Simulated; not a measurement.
# YbGe2Pd2, PBE +U: a self-consistent calculation at fixed positions

Program: an electronic-structure code (development build), plane waves with its own PAW datasets. The cell matches entry 1540945 of the Crystallography Open Database, at 0.972 times its volume per atom.

## Input

Lengths are in Å, energies in eV and positions fractional. Keys for the starting density, mixing and convergence are left out.

```yaml
crystal:
  lattice:
    - [-2.12164779, 2.12164779, 4.95287214]
    - [2.12164779, -2.12164779, 4.95287214]
    - [2.12164779, 2.12164779, -4.95287214]
  atoms:
    - { symbol: Yb, position: [0.0, 0.0, 0.0] }
    - { symbol: Ge, position: [0.375, 0.375, 0.0] }
    - { symbol: Ge, position: [0.625, 0.625, 0.0] }
    - { symbol: Pd, position: [0.75, 0.25, 0.5] }
    - { symbol: Pd, position: [0.25, 0.75, 0.5] }
kpoints:
  mp_grid: { grid: [5, 5, 6], shift: [0.0, 0.0, 0.5] }
magnetization:
  spin_polarized: true
scf:
  occupations: { method: fermi_dirac }
hamiltonian:
  pseudopotentials: { kind: paw }
  xc: pbe
  hubbard:
    projectors: all-electron-ortho-atomic
    sites: [{ species: Yb, l: f, u_eff: 6.03 }]
basis:
  ecutwfc: 420
```

## Result

- Free energy: -36333.6481 eV per cell, -7266.7296 eV per atom (its zero depends on the PAW datasets)
- Energy extrapolated to zero smearing: -36333.6059 eV per cell
- Valence electrons: 88
- k-points at the start of the run: 45
- Spin: collinear, with every site's spin moment under 0.01 μB

Electrons near each atom are the smooth valence density's integral over a sphere (radii in Å: Yb 1.40, Ge 1.40, Pd 1.40). The spheres may overlap, only waves up to 11 Å⁻¹ are summed, and the values aren't ionic charges.

| Atom | Electrons |
|---|---|
| Yb 1 | 22.09 |
| Ge 2 | 13.36 |
| Ge 3 | 13.36 |
| Pd 4 | 17.60 |
| Pd 5 | 17.60 |

Eigenvalues of the Hubbard occupation matrices (spin up; spin down):

- Yb 1 4f: 0.99 0.99 0.99 0.99 0.99 1.00 1.00; 0.99 0.99 0.99 0.99 0.99 1.00 1.00

Long-wave Fourier components of the smooth valence density, as its integral over the cell times exp(-iG·r), in electrons:

| h k l | d, Å | Re | Im |
|---|---|---|---|
| 1 1 -1 | 4.953 | -9.95 | 0.00 |
| 0 1 0 | 3.901 | 3.25 | 0.00 |
| 0 1 -1 | 3.901 | 3.25 | 0.00 |
| 1 0 0 | 3.901 | 3.25 | 0.00 |
| 1 0 -1 | 3.901 | 3.25 | 0.00 |
| 0 0 1 | 3.001 | 12.5 | 0.00 |
| 1 -1 0 | 3.001 | 12.5 | 0.00 |
| 1 2 -2 | 2.606 | 27.6 | 0.00 |
| 1 2 -1 | 2.606 | 27.6 | 0.00 |
| 2 1 -2 | 2.606 | 27.6 | 0.00 |
| 2 1 -1 | 2.606 | 27.6 | 0.00 |
| 0 2 -1 | 2.566 | 35.1 | 0.00 |
| 1 1 0 | 2.566 | 35.1 | 0.00 |
| 1 1 -2 | 2.566 | 35.1 | 0.00 |

This state isn't known to be the ground state.
